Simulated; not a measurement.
# Sr4O8Pt2Ge2, r2SCAN: a self-consistent calculation at fixed positions

Program: an electronic-structure code (development build), plane waves with its own PAW datasets. The cell is a known structure type with other elements put in, at an estimated volume. It was generated, and needn't be a real material.

## Input

Lengths are in Å, energies in eV and positions fractional. Keys for the starting density, mixing and convergence are left out.

```yaml
crystal:
  lattice:
    - [5.692943, 0.0, 0.0]
    - [-0.00109, 7.669811, 0.0]
    - [0.0, 0.0, 5.990152]
  atoms:
    - { symbol: Sr, position: [0.4842, 0.2504, 0.3212] }
    - { symbol: Sr, position: [0.9842, 0.7504, 0.6788] }
    - { symbol: O, position: [0.9246, 0.2229, 0.3818] }
    - { symbol: O, position: [0.4246, 0.7229, 0.6182] }
    - { symbol: O, position: [0.4215, 0.5471, 0.1547] }
    - { symbol: O, position: [0.9215, 0.0471, 0.8453] }
    - { symbol: O, position: [0.3664, 0.9518, 0.2047] }
    - { symbol: O, position: [0.8664, 0.4518, 0.7953] }
    - { symbol: Sr, position: [0.9967, 0.4862, 0.1804] }
    - { symbol: Sr, position: [0.4967, 0.9862, 0.8196] }
    - { symbol: Pt, position: [0.0, 0.0, 0.1855] }
    - { symbol: Pt, position: [0.5, 0.5, 0.8145] }
    - { symbol: O, position: [0.8346, 0.7733, 0.2925] }
    - { symbol: O, position: [0.3346, 0.2733, 0.7075] }
    - { symbol: Ge, position: [0.0061, 0.2451, 0.6845] }
    - { symbol: Ge, position: [0.5061, 0.7451, 0.3155] }
kpoints:
  mp_grid: { grid: [3, 3, 3], shift: [0.0, 0.5, 0.0] }
magnetization:
  spin_polarized: false
scf:
  occupations: { method: fermi_dirac }
  lower_state_search: "off"
hamiltonian:
  pseudopotentials: { kind: paw }
  xc: r2scan
basis:
  ecutwfc: 500
```

## Result

- Free energy: -52451.8154 eV per cell, -3278.2385 eV per atom (its zero depends on the PAW datasets)
- Energy extrapolated to zero smearing: -52451.7355 eV per cell
- Valence electrons: 152
- k-points at the start of the run: 10
- Spin: not polarised

Electrons near each atom are the smooth valence density's integral over a sphere (radii in Å: Sr 1.40, O 0.95, Pt 1.40, Ge 1.40). The spheres may overlap, only waves up to 11 Å⁻¹ are summed, and the values aren't ionic charges.

| Atom | Electrons |
|---|---|
| Sr 1 | 8.10 |
| Sr 2 | 8.10 |
| O 3 | 5.72 |
| O 4 | 5.72 |
| O 5 | 5.71 |
| O 6 | 5.71 |
| O 7 | 5.70 |
| O 8 | 5.70 |
| Sr 9 | 8.14 |
| Sr 10 | 8.14 |
| Pt 11 | 17.15 |
| Pt 12 | 17.15 |
| O 13 | 5.72 |
| O 14 | 5.72 |
| Ge 15 | 13.89 |
| Ge 16 | 13.89 |

Long-wave Fourier components of the smooth valence density, as its integral over the cell times exp(-iG·r), in electrons:

| h k l | d, Å | Re | Im |
|---|---|---|---|
| 0 0 1 | 5.990 | 0.73 | 0.00 |
| 0 1 1 | 4.721 | 16.5 | -17.9 |
| 0 1 -1 | 4.721 | -16.5 | 17.9 |
| 1 -1 0 | 4.572 | 23.4 | 18.6 |
| 1 1 0 | 4.571 | 18.0 | -20.4 |
| 1 0 1 | 4.127 | 0.30 | -2.15 |
| 1 0 -1 | 4.127 | -0.30 | 2.15 |
| 0 2 0 | 3.835 | 2.31 | 0.43 |
| 1 -1 1 | 3.634 | 5.34 | -6.57 |
| 1 -1 -1 | 3.634 | 5.34 | -6.57 |
| 1 1 1 | 3.634 | 7.67 | 5.82 |
| 1 1 -1 | 3.634 | 7.67 | 5.82 |
| 0 2 1 | 3.230 | 41.3 | 1.24 |
| 0 2 -1 | 3.230 | 41.3 | 1.24 |

This state isn't known to be the ground state.
